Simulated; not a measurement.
# HSiLiHg, a composed functional: a self-consistent calculation at fixed positions

Program: an electronic-structure code (development build), plane waves with its own PAW datasets. The cell is a known structure type with other elements put in, at an estimated volume. It was generated, and needn't be a real material.

## Input

Lengths are in Å, energies in eV and positions fractional. Keys for the starting density, mixing and convergence are left out.

```yaml
crystal:
  lattice:
    - [3.986084, 0.0, 0.0]
    - [-1.993042, 3.452053, 0.0]
    - [0.0, 0.0, 4.640542]
  atoms:
    - { symbol: H, position: [0.6667, 0.3333, 0.925] }
    - { symbol: Si, position: [0.3333, 0.6667, 0.4337] }
    - { symbol: Li, position: [0.6667, 0.3333, 0.5568] }
    - { symbol: Hg, position: [0.0, 0.0, 0.0] }
kpoints:
  mp_grid: { grid: [5, 5, 4], shift: [0.0, 0.0, 0.0] }
magnetization:
  spin_polarized: false
scf:
  occupations: { method: fermi_dirac }
  lower_state_search: "off"
hamiltonian:
  pseudopotentials: { kind: paw }
  xc: { exchange: { slater: 0.33, rpw86: 0.67 }, correlation: pbe }
basis:
  ecutwfc: 420
```

## Result

- Free energy: -14587.7064 eV per cell, -3646.9266 eV per atom (its zero depends on the PAW datasets)
- Energy extrapolated to zero smearing: -14587.6761 eV per cell
- Valence electrons: 28
- k-points at the start of the run: 33
- Spin: not polarised

Electrons near each atom are the smooth valence density's integral over a sphere (radii in Å: H 0.66, Si 1.40, Li 1.40, Hg 1.40). The spheres may overlap, only waves up to 11 Å⁻¹ are summed, and the values aren't ionic charges.

| Atom | Electrons |
|---|---|
| H 1 | 0.55 |
| Si 2 | 2.89 |
| Li 3 | 3.17 |
| Hg 4 | 18.47 |

Long-wave Fourier components of the smooth valence density, as its integral over the cell times exp(-iG·r), in electrons:

| h k l | d, Å | Re | Im |
|---|---|---|---|
| 0 0 1 | 4.641 | 12.6 | 0.28 |
| 0 1 0 | 3.452 | 11.8 | -1.16 |
| 1 0 0 | 3.452 | 11.8 | 1.16 |
| 1 -1 0 | 3.452 | 11.8 | -1.16 |
| 0 1 1 | 2.770 | 13.5 | 0.04 |
| 0 1 -1 | 2.770 | 11.5 | 0.68 |
| 1 0 1 | 2.770 | 11.5 | -0.68 |
| 1 0 -1 | 2.770 | 13.5 | -0.04 |
| 1 -1 1 | 2.770 | 13.5 | 0.04 |
| 1 -1 -1 | 2.770 | 11.5 | 0.68 |
| 0 0 2 | 2.320 | 11.3 | -0.35 |
| 1 1 0 | 1.993 | 9.55 | 0.00 |
| 1 -2 0 | 1.993 | 9.55 | 0.00 |
| 2 -1 0 | 1.993 | 9.55 | 0.00 |

This state isn't known to be the ground state.
